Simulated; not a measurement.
# Cu2Cr4S8, r2SCAN: a self-consistent calculation at fixed positions

Program: an electronic-structure code (development build), plane waves with its own PAW datasets. The cell matches entry 9012141 of the Crystallography Open Database, at 1.010 times its volume per atom.

## Input

Lengths are in Å, energies in eV and positions fractional. Keys for the starting density, mixing and convergence are left out.

```yaml
crystal:
  lattice:
    - [0.0, 4.9209626, 4.9209626]
    - [4.9209626, 0.0, 4.9209626]
    - [4.9209626, 4.9209626, 0.0]
  atoms:
    - { symbol: Cu, position: [0.0, 0.0, 0.0] }
    - { symbol: Cu, position: [0.25, 0.25, 0.25] }
    - { symbol: Cr, position: [0.625, 0.625, 0.625] }
    - { symbol: Cr, position: [0.125, 0.625, 0.625] }
    - { symbol: Cr, position: [0.625, 0.625, 0.125] }
    - { symbol: Cr, position: [0.625, 0.125, 0.625] }
    - { symbol: S, position: [0.383, 0.383, 0.383] }
    - { symbol: S, position: [0.399, 0.867, 0.867] }
    - { symbol: S, position: [0.383, 0.383, 0.851] }
    - { symbol: S, position: [0.867, 0.399, 0.867] }
    - { symbol: S, position: [0.851, 0.383, 0.383] }
    - { symbol: S, position: [0.867, 0.867, 0.867] }
    - { symbol: S, position: [0.383, 0.851, 0.383] }
    - { symbol: S, position: [0.867, 0.867, 0.399] }
kpoints:
  mp_grid: { grid: [3, 3, 3], shift: [0.0, 0.0, 0.0] }
magnetization:
  spin_polarized: false
scf:
  occupations: { method: fermi_dirac }
  lower_state_search: "off"
hamiltonian:
  pseudopotentials: { kind: paw }
  xc: r2scan
basis:
  ecutwfc: 500
```

## Result

- Free energy: -34045.6532 eV per cell, -2431.8324 eV per atom (its zero depends on the PAW datasets)
- Energy extrapolated to zero smearing: -34045.2972 eV per cell
- Valence electrons: 142
- k-points at the start of the run: 4
- Spin: not polarised

Electrons near each atom are the smooth valence density's integral over a sphere (radii in Å: Cu 1.40, Cr 1.40, S 1.32). The spheres may overlap, only waves up to 11 Å⁻¹ are summed, and the values aren't ionic charges.

| Atom | Electrons |
|---|---|
| Cu 1 | 18.82 |
| Cu 2 | 18.82 |
| Cr 3 | 13.47 |
| Cr 4 | 13.47 |
| Cr 5 | 13.47 |
| Cr 6 | 13.47 |
| S 7 | 5.47 |
| S 8 | 5.47 |
| S 9 | 5.47 |
| S 10 | 5.47 |
| S 11 | 5.47 |
| S 12 | 5.47 |
| S 13 | 5.47 |
| S 14 | 5.47 |

Long-wave Fourier components of the smooth valence density, as its integral over the cell times exp(-iG·r), in electrons:

| h k l | d, Å | Re | Im |
|---|---|---|---|
| 0 0 1 | 5.682 | -1.89 | 1.89 |
| 0 1 0 | 5.682 | -1.89 | 1.89 |
| 1 0 0 | 5.682 | -1.89 | 1.89 |
| 1 1 1 | 5.682 | -1.89 | -1.89 |
| 0 1 -1 | 3.480 | 31.0 | 0.00 |
| 1 0 -1 | 3.480 | 31.0 | 0.00 |
| 1 1 2 | 3.480 | 31.0 | 0.00 |
| 1 2 1 | 3.480 | 31.0 | 0.00 |
| 1 -1 0 | 3.480 | 31.0 | 0.00 |
| 2 1 1 | 3.480 | 31.0 | 0.00 |
| 1 1 -1 | 2.967 | 27.2 | -27.2 |
| 1 2 0 | 2.967 | 27.2 | 27.2 |
| 1 2 2 | 2.967 | 27.2 | -27.2 |
| 2 1 0 | 2.967 | 27.2 | 27.2 |

This state isn't known to be the ground state.
